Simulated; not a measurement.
# SiAlCl2H, a composed functional: a self-consistent calculation at fixed positions

Program: an electronic-structure code (development build), plane waves with its own PAW datasets. The system is an isolated atom, molecule or cluster in a periodic box.

## Input

Lengths are in Å, energies in eV and positions fractional. Keys for the starting density, mixing and convergence are left out.

```yaml
crystal:
  lattice:
    - [10.046861, 0.0, 0.0]
    - [0.0, 10.068784, 0.0]
    - [0.0, 0.0, 13.238255]
  atoms:
    - { symbol: Si, position: [0.452930188, 0.547868634, 0.409154906], spin: 1.0 }
    - { symbol: Al, position: [0.540793228, 0.592832362, 0.569209943], spin: 1.0 }
    - { symbol: Cl, position: [0.595950592, 0.595377298, 0.295951094], spin: 0.0 }
    - { symbol: H, position: [0.427946131, 0.404622702, 0.401440981], spin: 0.0 }
    - { symbol: Cl, position: [0.404049408, 0.567363684, 0.704048906], spin: 0.0 }
kpoints:
  mp_grid: { grid: [1, 1, 1], shift: [0.0, 0.0, 0.0] }
magnetization:
  spin_polarized: true
scf:
  occupations: { method: fermi_dirac }
hamiltonian:
  pseudopotentials: { kind: paw }
  xc: { exchange: { b88: 0.84, pbe: 0.16 }, correlation: pbe }
basis:
  ecutwfc: 420
```

## Result

- Free energy: -3359.4901 eV per cell, -671.8980 eV per atom (its zero depends on the PAW datasets)
- Energy extrapolated to zero smearing: -3359.4879 eV per cell
- Valence electrons: 22
- k-points at the start of the run: 1
- Spin: collinear
- Total spin moment of the cell: about 0.0 μB

Electrons near each atom are the smooth valence density's integral over a sphere (radii in Å: Si 1.40, Al 1.40, Cl 1.28, H 0.66). The spheres may overlap, only waves up to 11 Å⁻¹ are summed, and the values aren't ionic charges. The spin moments are the program's own, from other spheres that don't overlap.

| Atom | Electrons | Spin moment, μB |
|---|---|---|
| Si 1 | 3.54 | 0.01 |
| Al 2 | 1.92 | -0.05 |
| Cl 3 | 6.23 | 0.02 |
| H 4 | 0.73 | -0.01 |
| Cl 5 | 6.18 | -0.02 |

Long-wave Fourier components of the smooth valence density, as its integral over the cell times exp(-iG·r), in electrons:

| h k l | d, Å | Re | Im |
|---|---|---|---|
| 0 0 1 | 13.238 | -10.1 | -1.44 |
| 0 1 0 | 10.069 | -17.8 | 8.31 |
| 1 0 0 | 10.047 | -17.5 | -0.90 |
| 0 1 1 | 8.014 | 8.81 | -2.49 |
| 0 1 -1 | 8.014 | 7.50 | -4.02 |
| 1 0 1 | 8.003 | 14.3 | 1.95 |
| 1 0 -1 | 8.003 | 2.14 | -0.60 |
| 1 1 0 | 7.112 | 13.5 | -5.42 |
| 1 -1 0 | 7.112 | 14.9 | 7.58 |
| 0 0 2 | 6.619 | -7.47 | 2.17 |
| 1 1 1 | 6.265 | -11.8 | 4.26 |
| 1 1 -1 | 6.265 | -0.90 | -0.47 |
| 1 -1 1 | 6.265 | -11.4 | -7.06 |
| 1 -1 -1 | 6.265 | -2.51 | 0.56 |

This state isn't known to be the ground state.
